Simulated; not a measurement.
# Br12Ir4, BLYP: a self-consistent calculation at fixed positions

Program: an electronic-structure code (development build), plane waves with its own PAW datasets. The cell is a known structure type with other elements put in, then strained and with its atoms displaced. It was generated, and needn't be a real material.

## Input

Lengths are in Å, energies in eV and positions fractional. Keys for the starting density, mixing and convergence are left out.

```yaml
crystal:
  lattice:
    - [-3.667723, 5.123266, 0.034523]
    - [3.56054, -0.002666, 10.673804]
    - [3.724748, 5.163667, -0.056071]
  atoms:
    - { symbol: Br, position: [0.257922, 0.063116, 0.482098] }
    - { symbol: Br, position: [0.815281, 0.064442, 0.967291] }
    - { symbol: Br, position: [0.936644, 0.416891, 0.823605] }
    - { symbol: Br, position: [0.445534, 0.430566, 0.279265] }
    - { symbol: Br, position: [0.705395, 0.931164, 0.56175] }
    - { symbol: Br, position: [0.217197, 0.933043, 0.001907] }
    - { symbol: Br, position: [0.051625, 0.555256, 0.196478] }
    - { symbol: Br, position: [0.556786, 0.569564, 0.70065] }
    - { symbol: Ir, position: [0.047059, 0.096099, 0.20963] }
    - { symbol: Ir, position: [0.227022, 0.390097, 0.0414] }
    - { symbol: Ir, position: [0.970196, 0.899269, 0.789753] }
    - { symbol: Ir, position: [0.779683, 0.570762, 0.98363] }
    - { symbol: Br, position: [0.349728, 0.243315, 0.899781] }
    - { symbol: Br, position: [0.883679, 0.247872, 0.346334] }
    - { symbol: Br, position: [0.675781, 0.7613, 0.088456] }
    - { symbol: Br, position: [0.10874, 0.74779, 0.655208] }
kpoints:
  mp_grid: { grid: [3, 2, 3], shift: [0.5, 0.5, 0.5] }
magnetization:
  spin_polarized: false
scf:
  occupations: { method: fermi_dirac }
  lower_state_search: "off"
hamiltonian:
  pseudopotentials: { kind: paw }
  xc: blyp
basis:
  ecutwfc: 420
```

## Result

- Free energy: -81380.0371 eV per cell, -5086.2523 eV per atom (its zero depends on the PAW datasets)
- Energy extrapolated to zero smearing: -81380.0299 eV per cell
- Valence electrons: 152
- k-points at the start of the run: 9
- Spin: not polarised

Electrons near each atom are the smooth valence density's integral over a sphere (radii in Å: Br 1.40, Ir 1.40). The spheres may overlap, only waves up to 11 Å⁻¹ are summed, and the values aren't ionic charges.

| Atom | Electrons |
|---|---|
| Br 1 | 6.24 |
| Br 2 | 6.20 |
| Br 3 | 6.21 |
| Br 4 | 6.29 |
| Br 5 | 6.09 |
| Br 6 | 6.20 |
| Br 7 | 6.16 |
| Br 8 | 6.05 |
| Ir 9 | 16.14 |
| Ir 10 | 16.28 |
| Ir 11 | 16.47 |
| Ir 12 | 16.06 |
| Br 13 | 6.60 |
| Br 14 | 6.32 |
| Br 15 | 6.37 |
| Br 16 | 6.35 |

Long-wave Fourier components of the smooth valence density, as the integral over the cell of the density times exp(-iG·r), in electrons:

| h k l | d, Å | Re | Im |
|---|---|---|---|
| 0 1 0 | 10.717 | 0.32 | -3.65 |
| 0 0 1 | 5.842 | 40.5 | 0.23 |
| 1 0 0 | 5.779 | 36.9 | -1.03 |
| 0 1 1 | 5.774 | -41.5 | 0.90 |
| 1 -1 0 | 5.726 | 41.3 | -3.24 |
| 0 2 0 | 5.358 | 27.4 | 4.68 |
| 1 0 1 | 5.143 | 1.86 | -0.04 |
| 0 1 -1 | 4.662 | 4.04 | -6.60 |
| 1 -1 1 | 4.644 | 34.7 | -3.96 |
| 1 1 1 | 4.630 | -30.7 | 1.06 |
| 1 1 0 | 4.622 | -1.35 | -3.67 |
| 0 2 1 | 4.559 | -8.27 | 3.40 |
| 1 -2 0 | 4.542 | -6.81 | 4.23 |
| 1 -2 1 | 3.718 | 2.41 | 4.95 |

This state isn't known to be the ground state.
